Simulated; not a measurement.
# Cl2Li2Au2, r2SCAN: a self-consistent calculation at fixed positions

Program: an electronic-structure code (development build), plane waves with its own PAW datasets. The cell is a known structure type with other elements put in, then strained and with its atoms displaced. It was generated, and needn't be a real material.

## Input

Lengths are in Å, energies in eV and positions fractional. Keys for the starting density, mixing and convergence are left out.

```yaml
crystal:
  lattice:
    - [3.997235, -0.086932, -0.007814]
    - [-2.073903, 3.559425, -0.050477]
    - [-0.014962, -0.120236, 7.552384]
  atoms:
    - { symbol: Cl, position: [0.327699, 0.664641, 0.252942] }
    - { symbol: Cl, position: [0.658471, 0.320003, 0.752436] }
    - { symbol: Li, position: [0.995509, 0.003839, 0.998619] }
    - { symbol: Li, position: [0.002437, 0.002258, 0.496084] }
    - { symbol: Au, position: [0.342632, 0.66681, 0.747108] }
    - { symbol: Au, position: [0.669505, 0.328452, 0.258009] }
kpoints:
  mp_grid: { grid: [5, 5, 3], shift: [0.5, 0.0, 0.5] }
magnetization:
  spin_polarized: false
scf:
  occupations: { method: cold, width: 0.046 }
  lower_state_search: "off"
hamiltonian:
  pseudopotentials: { kind: paw }
  xc: r2scan
basis:
  ecutwfc: 500
```

## Result

- Free energy: -28903.8113 eV per cell, -4817.3019 eV per atom (its zero depends on the PAW datasets)
- Energy extrapolated to zero smearing: -28903.8116 eV per cell
- Valence electrons: 58
- k-points at the start of the run: 38
- Spin: not polarised

Electrons near each atom are the smooth valence density's integral over a sphere (radii in Å: Cl 1.28, Li 1.40, Au 1.40). The spheres may overlap, only waves up to 11 Å⁻¹ are summed, and the values aren't ionic charges.

| Atom | Electrons |
|---|---|
| Cl 1 | 6.54 |
| Cl 2 | 6.53 |
| Li 3 | 2.45 |
| Li 4 | 2.49 |
| Au 5 | 18.14 |
| Au 6 | 18.16 |

Long-wave Fourier components of the smooth valence density, as its integral over the cell times exp(-iG·r), in electrons:

| h k l | d, Å | Re | Im |
|---|---|---|---|
| 0 0 1 | 7.550 | -1.24 | -0.02 |
| 0 0 2 | 3.775 | -32.6 | 1.34 |
| 1 -1 0 | 3.539 | -13.6 | 0.83 |
| 0 1 0 | 3.512 | -12.9 | -0.45 |
| 1 0 0 | 3.409 | -13.7 | 0.37 |
| 0 1 -1 | 3.224 | 15.5 | 0.27 |
| 1 -1 1 | 3.218 | -14.7 | 1.40 |
| 1 -1 -1 | 3.190 | 15.5 | -0.75 |
| 0 1 1 | 3.147 | -14.5 | 0.18 |
| 1 0 -1 | 3.130 | -14.1 | 0.94 |
| 1 0 1 | 3.085 | 14.7 | -1.26 |
| 0 1 -2 | 2.613 | 14.6 | 0.44 |
| 1 -1 2 | 2.597 | 17.4 | -0.87 |
| 1 -1 -2 | 2.567 | 14.8 | -0.13 |

This state isn't known to be the ground state.
